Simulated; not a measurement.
# Si6Ir2, a composed functional +U: a self-consistent calculation at fixed positions

Program: an electronic-structure code (development build), plane waves with its own PAW datasets. The cell is strained, with displaced atoms. It was generated, and needn't be a real material.

## Input

Lengths are in Å, energies in eV and positions fractional. Keys for the starting density, mixing and convergence are left out.

```yaml
crystal:
  lattice:
    - [4.436652, -0.037951, -0.005652]
    - [-2.251193, 3.895107, 0.03728]
    - [-0.008601, 0.060549, 6.573985]
  atoms:
    - { symbol: Si, position: [0.804314, 0.189978, 0.065245] }
    - { symbol: Si, position: [0.661409, 0.829248, 0.574489] }
    - { symbol: Si, position: [0.819973, 0.624266, 0.084393] }
    - { symbol: Si, position: [0.178343, 0.80468, 0.57836] }
    - { symbol: Si, position: [0.365033, 0.186031, 0.07088] }
    - { symbol: Si, position: [0.161753, 0.369505, 0.59054] }
    - { symbol: Ir, position: [0.336919, 0.667007, 0.265797] }
    - { symbol: Ir, position: [0.689715, 0.33506, 0.737282] }
kpoints:
  mp_grid: { grid: [5, 5, 3], shift: [0.0, 0.0, 0.5] }
magnetization:
  spin_polarized: false
scf:
  occupations: { method: fermi_dirac, width: 0.0116 }
  lower_state_search: "off"
hamiltonian:
  pseudopotentials: { kind: paw }
  xc: { exchange: { pbe: 0.49, rpbe: 0.51 }, correlation: lyp }
  hubbard:
    projectors: all-electron-ortho-atomic
    sites: [{ species: Ir, l: d, u_eff: 3.47 }]
basis:
  ecutwfc: 420
```

## Result

- Free energy: -27671.6863 eV per cell, -3458.9608 eV per atom (its zero depends on the PAW datasets)
- Energy extrapolated to zero smearing: -27671.6850 eV per cell
- Valence electrons: 58
- k-points at the start of the run: 38
- Spin: not polarised

Electrons near each atom are the smooth valence density's integral over a sphere (radii in Å: Si 1.40, Ir 1.40). The spheres may overlap, only waves up to 11 Å⁻¹ are summed, and the values aren't ionic charges.

| Atom | Electrons |
|---|---|
| Si 1 | 4.60 |
| Si 2 | 4.47 |
| Si 3 | 4.49 |
| Si 4 | 4.67 |
| Si 5 | 4.46 |
| Si 6 | 4.73 |
| Ir 7 | 16.54 |
| Ir 8 | 16.70 |

Eigenvalues of the Hubbard occupation matrices (for one spin):

- Ir 7 5d: 0.77 0.77 0.84 0.85 0.90
- Ir 8 5d: 0.79 0.80 0.82 0.84 0.90

Long-wave Fourier components of the smooth valence density, as the integral over the cell of the density times exp(-iG·r), in electrons:

| h k l | d, Å | Re | Im |
|---|---|---|---|
| 0 0 1 | 6.573 | -2.50 | 0.39 |
| 1 -1 0 | 3.879 | -13.5 | 0.91 |
| 0 1 0 | 3.875 | -12.2 | -0.06 |
| 1 0 0 | 3.822 | -9.94 | 1.30 |
| 0 1 1 | 3.365 | 18.7 | -3.44 |
| 1 -1 -1 | 3.357 | -15.6 | -1.82 |
| 1 -1 1 | 3.324 | 17.5 | -4.73 |
| 1 0 1 | 3.314 | -17.5 | 4.63 |
| 0 1 -1 | 3.312 | -16.7 | -3.21 |
| 1 0 -1 | 3.294 | 18.4 | 0.73 |
| 0 0 2 | 3.287 | -16.6 | -6.42 |
| 0 1 2 | 2.529 | 5.77 | -0.04 |
| 1 -1 -2 | 2.521 | 11.4 | -0.86 |
| 1 0 2 | 2.501 | 9.87 | -1.02 |

This state isn't known to be the ground state.
